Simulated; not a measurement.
# Cr4S6, a composed functional: a self-consistent calculation at fixed positions

Program: an electronic-structure code (development build), plane waves with its own PAW datasets. The cell is a known structure type with other elements put in, then strained and with its atoms displaced. It was generated, and needn't be a real material. It carries a charge of +1 e.

## Input

Lengths are in Å, energies in eV and positions fractional. Keys for the starting density, mixing and convergence are left out.

```yaml
crystal:
  lattice:
    - [5.93854, 0.014041, -0.010701]
    - [-2.975079, 1.704897, 5.45027]
    - [2.95711, -5.13157, -0.004461]
  atoms:
    - { symbol: Cr, position: [0.331569, 0.988722, 0.330262] }
    - { symbol: Cr, position: [0.67726, 0.999301, 0.659357] }
    - { symbol: Cr, position: [0.013713, 0.008878, 0.992927] }
    - { symbol: S, position: [0.58997, 0.766911, 0.262744] }
    - { symbol: S, position: [0.23547, 0.752482, 0.92009] }
    - { symbol: S, position: [0.904235, 0.750196, 0.586135] }
    - { symbol: S, position: [0.41479, 0.247897, 0.742711] }
    - { symbol: S, position: [0.748693, 0.246518, 0.088719] }
    - { symbol: S, position: [0.101842, 0.25081, 0.404624] }
    - { symbol: Cr, position: [0.499803, 0.500344, 0.494295] }
kpoints:
  mp_grid: { grid: [4, 4, 4], shift: [0.0, 0.5, 0.5] }
magnetization:
  spin_polarized: false
scf:
  occupations: { method: fermi_dirac }
  lower_state_search: "off"
hamiltonian:
  pseudopotentials: { kind: paw }
  xc: { exchange: rpbe, correlation: none }
total_charge: 1
basis:
  ecutwfc: 420
```

## Result

- Free energy: -18755.6465 eV per cell, -1875.5646 eV per atom (its zero depends on the PAW datasets)
- Energy extrapolated to zero smearing: -18755.3568 eV per cell
- Valence electrons: 91
- k-points at the start of the run: 32
- Spin: not polarised

Electrons near each atom are the smooth valence density's integral over a sphere (radii in Å: Cr 1.40, S 1.32). The spheres may overlap, only waves up to 11 Å⁻¹ are summed, and the values aren't ionic charges.

| Atom | Electrons |
|---|---|
| Cr 1 | 13.49 |
| Cr 2 | 13.47 |
| Cr 3 | 13.45 |
| S 4 | 5.44 |
| S 5 | 5.36 |
| S 6 | 5.42 |
| S 7 | 5.39 |
| S 8 | 5.38 |
| S 9 | 5.41 |
| Cr 10 | 13.52 |

Long-wave Fourier components of the smooth valence density, as the integral over the cell of the density times exp(-iG·r), in electrons:

| h k l | d, Å | Re | Im |
|---|---|---|---|
| 0 1 0 | 5.445 | 24.8 | 0.23 |
| 1 0 0 | 4.909 | -10.9 | -0.73 |
| 0 0 1 | 4.902 | -12.3 | -0.71 |
| 1 -1 1 | 4.900 | -11.8 | 0.05 |
| 1 -1 0 | 4.364 | 11.8 | 0.10 |
| 0 1 -1 | 4.349 | 10.8 | -1.39 |
| 1 0 1 | 4.339 | 11.7 | -0.24 |
| 1 -2 1 | 3.200 | 10.1 | 1.60 |
| 0 1 1 | 3.198 | 9.78 | -0.84 |
| 1 1 0 | 3.195 | 9.87 | -0.90 |
| 1 0 -1 | 2.974 | 30.3 | -2.80 |
| 2 -1 1 | 2.969 | 28.5 | -1.62 |
| 1 -1 2 | 2.961 | 29.3 | 1.16 |
| 1 -2 0 | 2.763 | -9.06 | 1.48 |

This state isn't known to be the ground state. Spin polarisation was switched off, and a magnetic state may lie much lower.
